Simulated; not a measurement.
# SeLu, PBE: a self-consistent calculation at fixed positions

Program: an electronic-structure code (development build), plane waves with its own PAW datasets. The cell matches entry 1538176 of the Crystallography Open Database, at 1.045 times its volume per atom.

## Input

Lengths are in Å, energies in eV and positions fractional. Keys for the starting density, mixing and convergence are left out.

```yaml
crystal:
  lattice:
    - [0.0, 2.829331, 2.829331]
    - [2.829331, 0.0, 2.829331]
    - [2.829331, 2.829331, 0.0]
  atoms:
    - { symbol: Se, position: [0.5, 0.5, 0.5] }
    - { symbol: Lu, position: [0.0, 0.0, 0.0] }
kpoints:
  mp_grid: { grid: [6, 6, 6], shift: [0.0, 0.0, 0.0] }
magnetization:
  spin_polarized: false
scf:
  occupations: { method: fermi_dirac, width: 0.1304 }
  lower_state_search: "off"
hamiltonian:
  pseudopotentials: { kind: paw }
  xc: pbe
basis:
  ecutwfc: 420
```

## Result

- Free energy: -20204.5843 eV per cell, -10102.2922 eV per atom (its zero depends on the PAW datasets)
- Energy extrapolated to zero smearing: -20204.5619 eV per cell
- Valence electrons: 41
- k-points at the start of the run: 16
- Spin: not polarised

Electrons near each atom are the smooth valence density's integral over a sphere (radii in Å: Se 1.40, Lu 1.40). The spheres may overlap, only waves up to 11 Å⁻¹ are summed, and the values aren't ionic charges.

| Atom | Electrons |
|---|---|
| Se 1 | 15.20 |
| Lu 2 | 22.89 |

Long-wave Fourier components of the smooth valence density, as its integral over the cell times exp(-iG·r), in electrons:

| h k l | d, Å | Re | Im |
|---|---|---|---|
| 0 0 1 | 3.267 | 6.49 | 0.00 |
| 0 1 0 | 3.267 | 6.49 | 0.00 |
| 1 0 0 | 3.267 | 6.49 | 0.00 |
| 1 1 1 | 3.267 | 6.49 | 0.00 |
| 0 1 1 | 2.829 | 27.0 | 0.00 |
| 1 0 1 | 2.829 | 27.0 | 0.00 |
| 1 1 0 | 2.829 | 27.0 | 0.00 |
| 0 1 -1 | 2.001 | 20.3 | 0.00 |
| 1 0 -1 | 2.001 | 20.3 | 0.00 |
| 1 1 2 | 2.001 | 20.3 | 0.00 |
| 1 2 1 | 2.001 | 20.3 | 0.00 |
| 1 -1 0 | 2.001 | 20.3 | 0.00 |
| 2 1 1 | 2.001 | 20.3 | 0.00 |
| 0 1 2 | 1.706 | 3.91 | 0.00 |

This state isn't known to be the ground state.
